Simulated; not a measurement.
# Pd5ZnSe, a composed functional: a self-consistent calculation at fixed positions

Program: an electronic-structure code (development build), plane waves with its own PAW datasets. The cell is disordered. It was generated, and needn't be a real material.

## Input

Lengths are in Å, energies in eV and positions fractional. Keys for the starting density, mixing and convergence are left out.

```yaml
crystal:
  lattice:
    - [5.337067, 0.540994, -0.120031]
    - [0.927392, 4.831777, -0.493036]
    - [-0.281088, -0.425001, 4.312471]
  atoms:
    - { symbol: Pd, position: [0.708878, 0.12173, 0.810256] }
    - { symbol: Pd, position: [0.241698, 0.098055, 0.655774] }
    - { symbol: Pd, position: [0.921599, 0.882985, 0.278638] }
    - { symbol: Pd, position: [0.03352, 0.334247, 0.187332] }
    - { symbol: Pd, position: [0.433037, 0.529867, 0.365988] }
    - { symbol: Zn, position: [0.453179, 0.945965, 0.143716] }
    - { symbol: Se, position: [0.755912, 0.601536, 0.79905] }
kpoints:
  mp_grid: { grid: [4, 4, 4], shift: [0.0, 0.5, 0.0] }
magnetization:
  spin_polarized: false
scf:
  occupations: { method: methfessel_paxton, width: 0.0105 }
  lower_state_search: "off"
hamiltonian:
  pseudopotentials: { kind: paw }
  xc: { exchange: r2scan, correlation: pbe }
basis:
  ecutwfc: 500
```

## Result

- Free energy: -43728.6199 eV per cell, -6246.9457 eV per atom (its zero depends on the PAW datasets)
- Energy extrapolated to zero smearing: -43728.6199 eV per cell
- Valence electrons: 118
- k-points at the start of the run: 32
- Spin: not polarised

Electrons near each atom are the smooth valence density's integral over a sphere (radii in Å: Pd 1.40, Zn 1.40, Se 1.40). The spheres may overlap, only waves up to 11 Å⁻¹ are summed, and the values aren't ionic charges.

| Atom | Electrons |
|---|---|
| Pd 1 | 17.62 |
| Pd 2 | 17.56 |
| Pd 3 | 17.62 |
| Pd 4 | 17.67 |
| Pd 5 | 17.34 |
| Zn 6 | 11.84 |
| Se 7 | 15.40 |

Long-wave Fourier components of the smooth valence density, as its integral over the cell times exp(-iG·r), in electrons:

| h k l | d, Å | Re | Im |
|---|---|---|---|
| 1 0 0 | 5.136 | 1.96 | 7.90 |
| 0 1 0 | 4.652 | 10.6 | -7.65 |
| 0 0 1 | 4.245 | 0.67 | -8.27 |
| 1 1 0 | 4.044 | -7.44 | -9.05 |
| 0 1 -1 | 3.478 | -5.98 | -10.4 |
| 1 0 -1 | 3.337 | 18.0 | 23.8 |
| 1 1 -1 | 3.262 | -20.8 | 2.95 |
| 1 0 1 | 3.210 | -10.4 | 5.63 |
| 1 -1 0 | 3.055 | 12.4 | 3.38 |
| 0 1 1 | 2.878 | 12.6 | 4.12 |
| 1 1 1 | 2.679 | -4.01 | -8.75 |
| 1 -1 1 | 2.606 | 2.21 | -0.17 |
| 2 0 0 | 2.568 | -0.60 | 10.8 |
| 2 1 0 | 2.566 | -24.6 | 5.28 |

This state isn't known to be the ground state.
